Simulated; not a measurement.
# Pt7Si8Nd4, a composed functional: a self-consistent calculation at fixed positions

Program: an electronic-structure code (development build), plane waves with its own PAW datasets. The cell is a crystal's, with a point defect. It was generated, and needn't be a real material.

## Input

Lengths are in Å, energies in eV and positions fractional. Keys for the starting density, mixing and convergence are left out.

```yaml
crystal:
  lattice:
    - [-2.277732, 5.977813, 4.962451]
    - [6.18689, -2.053875, 4.762287]
    - [2.134789, 1.910931, -4.918274]
  atoms:
    - { symbol: Pt, position: [0.371428, 0.12591, 0.011546] }
    - { symbol: Pt, position: [0.375837, 0.624581, 0.501686] }
    - { symbol: Pt, position: [0.874747, 0.632639, 0.990795] }
    - { symbol: Pt, position: [0.116136, 0.374434, 0.996425] }
    - { symbol: Pt, position: [0.12712, 0.875196, 0.500867] }
    - { symbol: Pt, position: [0.626289, 0.375124, 0.515296] }
    - { symbol: Pt, position: [0.63223, 0.879055, 0.004318] }
    - { symbol: Si, position: [0.19137, 0.184368, 0.620628] }
    - { symbol: Si, position: [0.188132, 0.691141, 0.132216] }
    - { symbol: Si, position: [0.691903, 0.187451, 0.121253] }
    - { symbol: Si, position: [0.681324, 0.682889, 0.612222] }
    - { symbol: Si, position: [0.31137, 0.315163, 0.379915] }
    - { symbol: Si, position: [0.306234, 0.800176, 0.872571] }
    - { symbol: Si, position: [0.808954, 0.317793, 0.870309] }
    - { symbol: Si, position: [0.811913, 0.806075, 0.382412] }
    - { symbol: Nd, position: [0.002879, 0.002644, 0.992306] }
    - { symbol: Nd, position: [0.99433, 0.498486, 0.494704] }
    - { symbol: Nd, position: [0.50477, 0.003569, 0.494714] }
    - { symbol: Nd, position: [0.49262, 0.497169, 0.9994] }
kpoints:
  mp_grid: { grid: [3, 3, 4], shift: [0.0, 0.0, 0.5] }
magnetization:
  spin_polarized: false
scf:
  occupations: { method: fermi_dirac }
  lower_state_search: "off"
hamiltonian:
  pseudopotentials: { kind: paw }
  xc: { exchange: { b88: 0.4, rpw86: 0.6 }, correlation: lda }
basis:
  ecutwfc: 420
```

## Result

- Free energy: -123795.8255 eV per cell, -6515.5698 eV per atom (its zero depends on the PAW datasets)
- Energy extrapolated to zero smearing: -123794.9605 eV per cell
- Valence electrons: 214
- k-points at the start of the run: 18
- Spin: not polarised

Electrons near each atom are the smooth valence density's integral over a sphere (radii in Å: Pt 1.40, Si 1.40, Nd 1.40). The spheres may overlap, only waves up to 11 Å⁻¹ are summed, and the values aren't ionic charges.

| Atom | Electrons |
|---|---|
| Pt 1 | 17.43 |
| Pt 2 | 17.54 |
| Pt 3 | 17.50 |
| Pt 4 | 17.45 |
| Pt 5 | 17.48 |
| Pt 6 | 17.55 |
| Pt 7 | 17.40 |
| Si 8 | 3.89 |
| Si 9 | 4.25 |
| Si 10 | 3.80 |
| Si 11 | 4.31 |
| Si 12 | 4.22 |
| Si 13 | 4.07 |
| Si 14 | 4.24 |
| Si 15 | 3.93 |
| Nd 16 | 11.65 |
| Nd 17 | 11.67 |
| Nd 18 | 11.67 |
| Nd 19 | 11.69 |

Long-wave Fourier components of the smooth valence density, as its integral over the cell times exp(-iG·r), in electrons:

| h k l | d, Å | Re | Im |
|---|---|---|---|
| 0 1 0 | 7.551 | -11.3 | 11.1 |
| 1 0 0 | 7.338 | -10.3 | -10.7 |
| 1 -1 0 | 5.824 | 0.54 | -15.6 |
| 1 0 -1 | 5.223 | 13.8 | 9.04 |
| 0 1 -1 | 4.999 | 11.1 | -8.00 |
| 0 0 1 | 4.913 | 14.3 | 1.20 |
| 1 1 -1 | 4.888 | -61.4 | -1.90 |
| 1 1 0 | 4.837 | -14.2 | 0.52 |
| 1 -1 -1 | 3.877 | 22.9 | 12.7 |
| 2 0 -1 | 3.806 | -1.17 | 13.4 |
| 0 2 0 | 3.776 | 22.3 | 12.6 |
| 0 2 -1 | 3.684 | 0.51 | -12.1 |
| 2 0 0 | 3.669 | 21.7 | -12.2 |
| 1 -1 1 | 3.644 | 24.3 | 14.0 |

This state isn't known to be the ground state.
